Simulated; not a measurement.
# K3AlF6, a composed functional: a self-consistent calculation at fixed positions

Program: an electronic-structure code (development build), plane waves with its own PAW datasets. The cell is a known structure type with other elements put in, then strained and with its atoms displaced. It was generated, and needn't be a real material.

## Input

Lengths are in Å, energies in eV and positions fractional. Keys for the starting density, mixing and convergence are left out.

```yaml
crystal:
  lattice:
    - [0.048916, 4.31761, 4.360812]
    - [4.660392, -0.032712, 4.44244]
    - [4.58144, 4.320286, 0.04624]
  atoms:
    - { symbol: K, position: [0.000746, 0.000108, 0.006701] }
    - { symbol: K, position: [0.246322, 0.249429, 0.254099] }
    - { symbol: K, position: [0.740614, 0.753995, 0.758397] }
    - { symbol: Al, position: [0.492186, 0.510202, 0.496296] }
    - { symbol: F, position: [0.292884, 0.282035, 0.708199] }
    - { symbol: F, position: [0.700576, 0.714309, 0.292108] }
    - { symbol: F, position: [0.72234, 0.28211, 0.291475] }
    - { symbol: F, position: [0.305206, 0.719021, 0.70576] }
    - { symbol: F, position: [0.281078, 0.716393, 0.27996] }
    - { symbol: F, position: [0.705758, 0.276436, 0.726402] }
kpoints:
  mp_grid: { grid: [2, 2, 2], shift: [0, 0, 0] }
magnetization:
  spin_polarized: false
scf:
  occupations: { method: fermi_dirac, width: 0.0178 }
hamiltonian:
  pseudopotentials: { kind: paw }
  xc:
    exchange: hjs_pbesol
    correlation: pbesol
    exx: { coeff: 0.235, omega: 0.246 }
basis:
  ecutwfc: 420
```

## Result

The hybrid ran on the mesh above. Its free energy and density were then corrected to a 4×4×4 mesh, by adding the change that a PBEsol run showed between the two meshes.

- Free energy: -9926.8514 eV per cell, -992.6851 eV per atom (its zero depends on the PAW datasets)
- Valence electrons: 72
- k-points at the start of the run: 8
- Spin: not polarised

Electrons near each atom are the smooth valence density's integral over a sphere (radii in Å: K 1.40, Al 1.40, F 0.96). The spheres may overlap, only waves up to 11 Å⁻¹ are summed, and the values aren't ionic charges.

| Atom | Electrons |
|---|---|
| K 1 | 7.91 |
| K 2 | 7.77 |
| K 3 | 7.77 |
| Al 4 | 3.56 |
| F 5 | 6.75 |
| F 6 | 6.77 |
| F 7 | 6.73 |
| F 8 | 6.74 |
| F 9 | 6.76 |
| F 10 | 6.75 |

Long-wave Fourier components of the smooth valence density, as the integral over the cell of the density times exp(-iG·r), in electrons:

| h k l | d, Å | Re | Im |
|---|---|---|---|
| 0 1 0 | 5.191 | -2.02 | -0.05 |
| 1 1 1 | 5.139 | -3.17 | -0.33 |
| 0 0 1 | 5.073 | -3.34 | -0.30 |
| 1 0 0 | 5.067 | -4.87 | 0.02 |
| 0 1 1 | 4.595 | 8.93 | 0.45 |
| 1 1 0 | 4.377 | 8.97 | -1.15 |
| 1 0 1 | 4.335 | 8.42 | -1.26 |
| 1 2 1 | 3.215 | 7.11 | 0.72 |
| 1 -1 0 | 3.164 | 7.05 | 1.34 |
| 1 1 2 | 3.143 | 6.90 | -0.14 |
| 1 0 -1 | 3.125 | 7.99 | 2.47 |
| 0 1 -1 | 3.092 | 6.62 | -0.25 |
| 2 1 1 | 3.068 | 7.15 | -3.18 |
| 0 2 1 | 2.772 | 6.73 | -0.22 |

This state isn't known to be the ground state.
